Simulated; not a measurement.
# CsF6Tm, r2SCAN +U: a self-consistent calculation at fixed positions

Program: an electronic-structure code (development build), plane waves with its own PAW datasets. The cell is a known structure type with other elements put in, at an estimated volume. It was generated, and needn't be a real material.

## Input

Lengths are in Å, energies in eV and positions fractional. Keys for the starting density, mixing and convergence are left out.

```yaml
crystal:
  lattice:
    - [5.37444987, 0.0, 0.0]
    - [-0.51512145, 5.34970624, 0.0]
    - [-0.51512145, -0.56710069, 5.31956462]
  atoms:
    - { symbol: Cs, position: [0.5, 0.5, 0.5] }
    - { symbol: F, position: [0.6789, 0.8036, 0.0813] }
    - { symbol: F, position: [0.0813, 0.6789, 0.8036] }
    - { symbol: F, position: [0.8036, 0.0813, 0.6789] }
    - { symbol: F, position: [0.3211, 0.1964, 0.9187] }
    - { symbol: F, position: [0.9187, 0.3211, 0.1964] }
    - { symbol: F, position: [0.1964, 0.9187, 0.3211] }
    - { symbol: Tm, position: [0.0, 0.0, 0.0] }
kpoints:
  mp_grid: { grid: [4, 4, 4], shift: [0.0, 0.0, 0.0] }
magnetization:
  spin_polarized: true
scf:
  occupations: { method: cold, width: 0.2662 }
hamiltonian:
  pseudopotentials: { kind: paw }
  xc: r2scan
  hubbard:
    projectors: all-electron-ortho-atomic
    sites: [{ species: Tm, l: f, u_eff: 2.32 }]
basis:
  ecutwfc: 500
```

## Result

- Free energy: -23471.6213 eV per cell, -2933.9527 eV per atom (its zero depends on the PAW datasets)
- Energy extrapolated to zero smearing: -23471.6484 eV per cell
- Valence electrons: 74
- k-points at the start of the run: 36 (the crystal's symmetry wasn't imposed)
- Spin: collinear
- Total spin moment of the cell: about 4.1 μB

Electrons near each atom are the smooth valence density's integral over a sphere (radii in Å: Cs 1.40, F 0.96, Tm 1.40). The spheres may overlap, only waves up to 11 Å⁻¹ are summed, and the values aren't ionic charges. The spin moments are the program's own, from other spheres that don't overlap.

| Atom | Electrons | Spin moment, μB |
|---|---|---|
| Cs 1 | 6.69 | 0.01 |
| F 2 | 6.66 | 0.26 |
| F 3 | 6.66 | 0.26 |
| F 4 | 6.66 | 0.26 |
| F 5 | 6.66 | 0.26 |
| F 6 | 6.66 | 0.26 |
| F 7 | 6.66 | 0.26 |
| Tm 8 | 21.20 | 2.50 |

Eigenvalues of the Hubbard occupation matrices (spin up; spin down):

- Tm 8 4f: 1.00 1.00 1.00 1.00 1.00 1.00 1.00; 0.07 0.23 0.23 1.00 1.00 1.00 1.00

Long-wave Fourier components of the smooth valence density, as its integral over the cell times exp(-iG·r), in electrons:

| h k l | d, Å | Re | Im |
|---|---|---|---|
| 0 0 1 | 5.320 | 23.4 | 0.00 |
| 1 0 0 | 5.320 | 23.4 | 0.00 |
| 0 1 0 | 5.320 | 23.4 | 0.00 |
| 1 0 -1 | 3.978 | 18.8 | 0.00 |
| 1 -1 0 | 3.978 | 18.8 | 0.00 |
| 0 1 -1 | 3.978 | 18.8 | 0.00 |
| 0 1 1 | 3.577 | 18.7 | 0.00 |
| 1 0 1 | 3.577 | 18.7 | 0.00 |
| 1 1 0 | 3.577 | 18.7 | 0.00 |
| 1 -1 -1 | 3.186 | 17.3 | 0.00 |
| 1 -1 1 | 3.186 | 17.3 | 0.00 |
| 1 1 -1 | 3.186 | 17.3 | 0.00 |
| 1 1 1 | 2.790 | -16.8 | 0.00 |
| 0 0 2 | 2.660 | 7.50 | 0.00 |

This state isn't known to be the ground state. An open f shell has many self-consistent states, and a run often ends in a higher one.
